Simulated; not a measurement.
# O12Ti4Ni4, PBE +U: a self-consistent calculation at fixed positions

Program: an electronic-structure code (development build), plane waves with its own PAW datasets. The cell is a known structure type with other elements put in, at an estimated volume. It was generated, and needn't be a real material.

## Input

Lengths are in Å, energies in eV and positions fractional. Keys for the starting density, mixing and convergence are left out.

```yaml
crystal:
  lattice:
    - [4.6461149, -8.92510912, 0.0]
    - [0.0, 2.83592979, -4.15553989]
    - [5.44777537, 0.0, 0.0]
  atoms:
    - { symbol: O, position: [0.4115, 0.779, 0.735] }
    - { symbol: O, position: [0.9115, 0.779, 0.735] }
    - { symbol: O, position: [0.243, 0.044, 0.735] }
    - { symbol: O, position: [0.743, 0.044, 0.735] }
    - { symbol: O, position: [0.1105, 0.442, 0.735] }
    - { symbol: O, position: [0.6105, 0.442, 0.735] }
    - { symbol: O, position: [0.0885, 0.221, 0.265] }
    - { symbol: O, position: [0.5885, 0.221, 0.265] }
    - { symbol: O, position: [0.257, 0.956, 0.265] }
    - { symbol: O, position: [0.757, 0.956, 0.265] }
    - { symbol: O, position: [0.3895, 0.558, 0.265] }
    - { symbol: O, position: [0.8895, 0.558, 0.265] }
    - { symbol: Ti, position: [0.3535, 0.8535, 0.4395] }
    - { symbol: Ti, position: [0.8535, 0.8535, 0.4395] }
    - { symbol: Ti, position: [0.1465, 0.1465, 0.5605] }
    - { symbol: Ti, position: [0.6465, 0.1465, 0.5605] }
    - { symbol: Ni, position: [0.1451, 0.6451, 0.0647] }
    - { symbol: Ni, position: [0.6451, 0.6451, 0.0647] }
    - { symbol: Ni, position: [0.3549, 0.3549, 0.9353] }
    - { symbol: Ni, position: [0.8549, 0.3549, 0.9353] }
kpoints:
  mp_grid: { grid: [3, 4, 4], shift: [0.0, 0.5, 0.0] }
magnetization:
  spin_polarized: true
scf:
  occupations: { method: gaussian, width: 0.0161 }
hamiltonian:
  pseudopotentials: { kind: paw }
  xc: pbe
  hubbard:
    projectors: all-electron-ortho-atomic
    sites:
      - { species: Ni, l: d, u_eff: 5.44 }
      - { species: Ti, l: d, u_eff: 5.7 }
basis:
  ecutwfc: 420
```

## Result

- Free energy: -40155.1111 eV per cell, -2007.7556 eV per atom (its zero depends on the PAW datasets)
- Energy extrapolated to zero smearing: -40155.1111 eV per cell
- Valence electrons: 192
- k-points at the start of the run: 24
- Spin: collinear
- Total spin moment of the cell: about 8.0 μB

Electrons near each atom are the smooth valence density's integral over a sphere (radii in Å: O 0.95, Ti 1.40, Ni 1.38). The spheres may overlap, only waves up to 11 Å⁻¹ are summed, and the values aren't ionic charges. The spin moments are the program's own, from other spheres that don't overlap.

| Atom | Electrons | Spin moment, μB |
|---|---|---|
| O 1 | 5.81 | 0.05 |
| O 2 | 5.81 | 0.05 |
| O 3 | 5.81 | 0.05 |
| O 4 | 5.81 | 0.05 |
| O 5 | 5.81 | 0.05 |
| O 6 | 5.81 | 0.05 |
| O 7 | 5.81 | 0.05 |
| O 8 | 5.81 | 0.05 |
| O 9 | 5.81 | 0.05 |
| O 10 | 5.81 | 0.05 |
| O 11 | 5.81 | 0.05 |
| O 12 | 5.81 | 0.05 |
| Ti 13 | 12.12 | 0.04 |
| Ti 14 | 12.12 | 0.04 |
| Ti 15 | 12.12 | 0.04 |
| Ti 16 | 12.12 | 0.04 |
| Ni 17 | 17.45 | 1.70 |
| Ni 18 | 17.45 | 1.70 |
| Ni 19 | 17.45 | 1.70 |
| Ni 20 | 17.45 | 1.70 |

Long-wave Fourier components of the smooth valence density, as its integral over the cell times exp(-iG·r), in electrons:

| h k l | d, Å | Re | Im |
|---|---|---|---|
| 0 0 1 | 4.609 | 17.0 | 0.00 |
| 0 1 0 | 4.155 | -11.6 | 0.00 |
| 2 0 1 | 4.155 | -11.6 | 0.00 |
| 2 -1 0 | 4.155 | -11.6 | 0.00 |
| 2 0 0 | 3.686 | -30.7 | 0.00 |
| 0 1 1 | 3.686 | -30.7 | 0.00 |
| 2 -1 1 | 3.686 | -30.7 | 0.00 |
| 0 1 -1 | 2.708 | -61.4 | 0.00 |
| 2 0 2 | 2.708 | -61.4 | 0.00 |
| 2 -1 -1 | 2.708 | -61.4 | 0.00 |
| 2 1 1 | 2.515 | 51.0 | 0.00 |
| 2 -2 0 | 2.515 | 51.0 | 0.00 |
| 4 -1 1 | 2.515 | 51.0 | 0.00 |
| 2 0 -1 | 2.335 | 2.61 | 0.00 |

This state isn't known to be the ground state.
